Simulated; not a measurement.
# Pb2Nb6, r2SCAN: a self-consistent calculation at fixed positions

Program: an electronic-structure code (development build), plane waves with its own PAW datasets. The cell is a known structure type with other elements put in, at an estimated volume. It was generated, and needn't be a real material.

## Input

Lengths are in Å, energies in eV and positions fractional. Keys for the starting density, mixing and convergence are left out.

```yaml
crystal:
  lattice:
    - [5.068139, 0.0, 0.0]
    - [0.0, 5.068139, 0.0]
    - [0.0, 0.0, 5.068139]
  atoms:
    - { symbol: Pb, position: [0.0, 0.0, 0.0] }
    - { symbol: Pb, position: [0.5, 0.5, 0.5] }
    - { symbol: Nb, position: [0.25, 0.0, 0.5] }
    - { symbol: Nb, position: [0.5, 0.75, 0.0] }
    - { symbol: Nb, position: [0.75, 0.0, 0.5] }
    - { symbol: Nb, position: [0.5, 0.25, 0.0] }
    - { symbol: Nb, position: [0.0, 0.5, 0.75] }
    - { symbol: Nb, position: [0.0, 0.5, 0.25] }
kpoints:
  mp_grid: { grid: [4, 4, 4], shift: [0.0, 0.0, 0.0] }
magnetization:
  spin_polarized: false
scf:
  occupations: { method: fermi_dirac }
  lower_state_search: "off"
hamiltonian:
  pseudopotentials: { kind: paw }
  xc: r2scan
basis:
  ecutwfc: 500
```

## Result

- Free energy: -51221.1299 eV per cell, -6402.6412 eV per atom (its zero depends on the PAW datasets)
- Energy extrapolated to zero smearing: -51221.0140 eV per cell
- Valence electrons: 106
- k-points at the start of the run: 10
- Spin: not polarised

Electrons near each atom are the smooth valence density's integral over a sphere (radii in Å: Pb 1.40, Nb 1.40). The spheres may overlap, only waves up to 11 Å⁻¹ are summed, and the values aren't ionic charges.

| Atom | Electrons |
|---|---|
| Pb 1 | 12.74 |
| Pb 2 | 12.74 |
| Nb 3 | 11.78 |
| Nb 4 | 11.78 |
| Nb 5 | 11.78 |
| Nb 6 | 11.78 |
| Nb 7 | 11.78 |
| Nb 8 | 11.78 |

Long-wave Fourier components of the smooth valence density, as its integral over the cell times exp(-iG·r), in electrons:

| h k l | d, Å | Re | Im |
|---|---|---|---|
| 0 1 1 | 3.584 | 1.36 | 0.00 |
| 0 1 -1 | 3.584 | 1.36 | 0.00 |
| 1 0 1 | 3.584 | 1.36 | 0.00 |
| 1 0 -1 | 3.584 | 1.36 | 0.00 |
| 1 1 0 | 3.584 | 1.36 | 0.00 |
| 1 -1 0 | 3.584 | 1.36 | 0.00 |
| 0 0 2 | 2.534 | 23.3 | 0.00 |
| 0 2 0 | 2.534 | 23.3 | 0.00 |
| 2 0 0 | 2.534 | 23.3 | 0.00 |
| 0 1 2 | 2.267 | 18.4 | 0.00 |
| 0 1 -2 | 2.267 | 18.4 | 0.00 |
| 0 2 1 | 2.267 | -18.4 | 0.00 |
| 0 2 -1 | 2.267 | -18.4 | 0.00 |
| 1 0 2 | 2.267 | -18.4 | 0.00 |

This state isn't known to be the ground state.
